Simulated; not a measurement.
# Se8H6Sr, r2SCAN: a self-consistent calculation at fixed positions

Program: an electronic-structure code (development build), plane waves with its own PAW datasets. The cell is a known structure type with other elements put in, at an estimated volume. It was generated, and needn't be a real material.

## Input

Lengths are in Å, energies in eV and positions fractional. Keys for the starting density, mixing and convergence are left out.

```yaml
crystal:
  lattice:
    - [4.569119, 2.637986, 3.818848]
    - [-4.569119, 2.637986, 3.818848]
    - [0.0, -5.275963, 3.818848]
  atoms:
    - { symbol: Se, position: [0.247, 0.247, 0.247] }
    - { symbol: Se, position: [0.753, 0.753, 0.753] }
    - { symbol: H, position: [0.229, 0.4179, 0.563] }
    - { symbol: H, position: [0.563, 0.229, 0.4179] }
    - { symbol: H, position: [0.4179, 0.563, 0.229] }
    - { symbol: H, position: [0.771, 0.5821, 0.437] }
    - { symbol: H, position: [0.437, 0.771, 0.5821] }
    - { symbol: H, position: [0.5821, 0.437, 0.771] }
    - { symbol: Se, position: [0.384, 0.1281, 0.741] }
    - { symbol: Se, position: [0.741, 0.384, 0.1281] }
    - { symbol: Se, position: [0.1281, 0.741, 0.384] }
    - { symbol: Se, position: [0.616, 0.8719, 0.259] }
    - { symbol: Se, position: [0.259, 0.616, 0.8719] }
    - { symbol: Se, position: [0.8719, 0.259, 0.616] }
    - { symbol: Sr, position: [0.0, 0.0, 0.0] }
kpoints:
  mp_grid: { grid: [3, 3, 3], shift: [0.5, 0.5, 0.5] }
magnetization:
  spin_polarized: false
scf:
  occupations: { method: fermi_dirac, width: 0.0485 }
  lower_state_search: "off"
hamiltonian:
  pseudopotentials: { kind: paw }
  xc: r2scan
basis:
  ecutwfc: 500
```

## Result

- Free energy: -47462.5776 eV per cell, -3164.1718 eV per atom (its zero depends on the PAW datasets)
- Energy extrapolated to zero smearing: -47462.5181 eV per cell
- Valence electrons: 144
- k-points at the start of the run: 6
- Spin: not polarised

Electrons near each atom are the smooth valence density's integral over a sphere (radii in Å: Se 1.40, H 0.66, Sr 1.40). The spheres may overlap, only waves up to 11 Å⁻¹ are summed, and the values aren't ionic charges.

| Atom | Electrons |
|---|---|
| Se 1 | 14.64 |
| Se 2 | 14.64 |
| H 3 | 0.41 |
| H 4 | 0.41 |
| H 5 | 0.41 |
| H 6 | 0.41 |
| H 7 | 0.41 |
| H 8 | 0.41 |
| Se 9 | 14.63 |
| Se 10 | 14.63 |
| Se 11 | 14.63 |
| Se 12 | 14.63 |
| Se 13 | 14.63 |
| Se 14 | 14.63 |
| Sr 15 | 8.13 |

Long-wave Fourier components of the smooth valence density, as its integral over the cell times exp(-iG·r), in electrons:

| h k l | d, Å | Re | Im |
|---|---|---|---|
| 0 0 1 | 6.511 | 2.57 | 0.00 |
| 0 1 0 | 6.511 | 2.57 | 0.00 |
| 1 0 0 | 6.511 | 2.57 | 0.00 |
| 0 1 1 | 4.640 | -8.46 | 0.00 |
| 1 0 1 | 4.640 | -8.46 | 0.00 |
| 1 1 0 | 4.640 | -8.46 | 0.00 |
| 0 1 -1 | 4.569 | -3.69 | 0.00 |
| 1 0 -1 | 4.569 | -3.69 | 0.00 |
| 1 -1 0 | 4.569 | -3.69 | 0.00 |
| 1 1 1 | 3.819 | 4.04 | 0.00 |
| 1 1 -1 | 3.740 | 9.83 | 0.00 |
| 1 -1 1 | 3.740 | 9.83 | 0.00 |
| 1 -1 -1 | 3.740 | 9.83 | 0.00 |
| 0 0 2 | 3.256 | -38.2 | 0.00 |

This state isn't known to be the ground state.
